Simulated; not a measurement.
# Co3Ag2Sb2, PBEsol: a self-consistent calculation at fixed positions

Program: an electronic-structure code (development build), plane waves with its own PAW datasets. The cell is a crystal's, with a point defect. It was generated, and needn't be a real material.

## Input

Lengths are in Å, energies in eV and positions fractional. Keys for the starting density, mixing and convergence are left out.

```yaml
crystal:
  lattice:
    - [4.253103, 3.611358, -0.11475]
    - [4.257287, -3.616277, -0.009317]
    - [0.077081, 0.077017, -5.315726]
  atoms:
    - { symbol: Co, position: [0.3298, 0.028473, 0.25521] }
    - { symbol: Co, position: [0.984269, 0.682107, 0.246478] }
    - { symbol: Co, position: [0.033926, 0.277369, 0.752312] }
    - { symbol: Ag, position: [0.529792, 0.500075, 0.025826] }
    - { symbol: Ag, position: [0.494555, 0.487144, 0.476184] }
    - { symbol: Sb, position: [0.211304, 0.794046, 0.746254] }
    - { symbol: Sb, position: [0.790726, 0.197045, 0.255837] }
kpoints:
  mp_grid: { grid: [3, 3, 4], shift: [0.0, 0.0, 0.0] }
magnetization:
  spin_polarized: false
scf:
  occupations: { method: tetrahedron }
  lower_state_search: "off"
hamiltonian:
  pseudopotentials: { kind: paw }
  xc: pbesol
basis:
  ecutwfc: 420
```

## Result

- Free energy: -43130.4873 eV per cell, -6161.4982 eV per atom (its zero depends on the PAW datasets)
- Valence electrons: 119
- k-points at the start of the run: 19
- Spin: not polarised

Electrons near each atom are the smooth valence density's integral over a sphere (radii in Å: Co 1.39, Ag 1.40, Sb 1.40). The spheres may overlap, only waves up to 11 Å⁻¹ are summed, and the values aren't ionic charges.

| Atom | Electrons |
|---|---|
| Co 1 | 16.00 |
| Co 2 | 15.98 |
| Co 3 | 15.99 |
| Ag 4 | 18.31 |
| Ag 5 | 18.38 |
| Sb 6 | 13.08 |
| Sb 7 | 13.25 |

Long-wave Fourier components of the smooth valence density, as its integral over the cell times exp(-iG·r), in electrons:

| h k l | d, Å | Re | Im |
|---|---|---|---|
| 0 1 0 | 5.512 | -19.5 | -5.01 |
| 1 0 0 | 5.502 | -3.87 | -12.7 |
| 0 0 1 | 5.312 | -0.71 | -20.3 |
| 1 1 0 | 4.254 | 30.7 | -12.7 |
| 1 0 1 | 3.903 | 13.8 | 14.4 |
| 0 1 -1 | 3.832 | -4.58 | 7.76 |
| 0 1 1 | 3.819 | 2.92 | -4.84 |
| 1 0 -1 | 3.746 | -11.7 | -7.30 |
| 1 -1 0 | 3.613 | 2.71 | -14.9 |
| 1 1 1 | 3.369 | 13.6 | 2.16 |
| 1 1 -1 | 3.274 | -14.8 | -9.29 |
| 1 -1 1 | 3.029 | -27.3 | 2.84 |
| 1 -1 -1 | 2.948 | 27.6 | -5.80 |
| 0 2 0 | 2.756 | 2.03 | -8.04 |

This state isn't known to be the ground state.
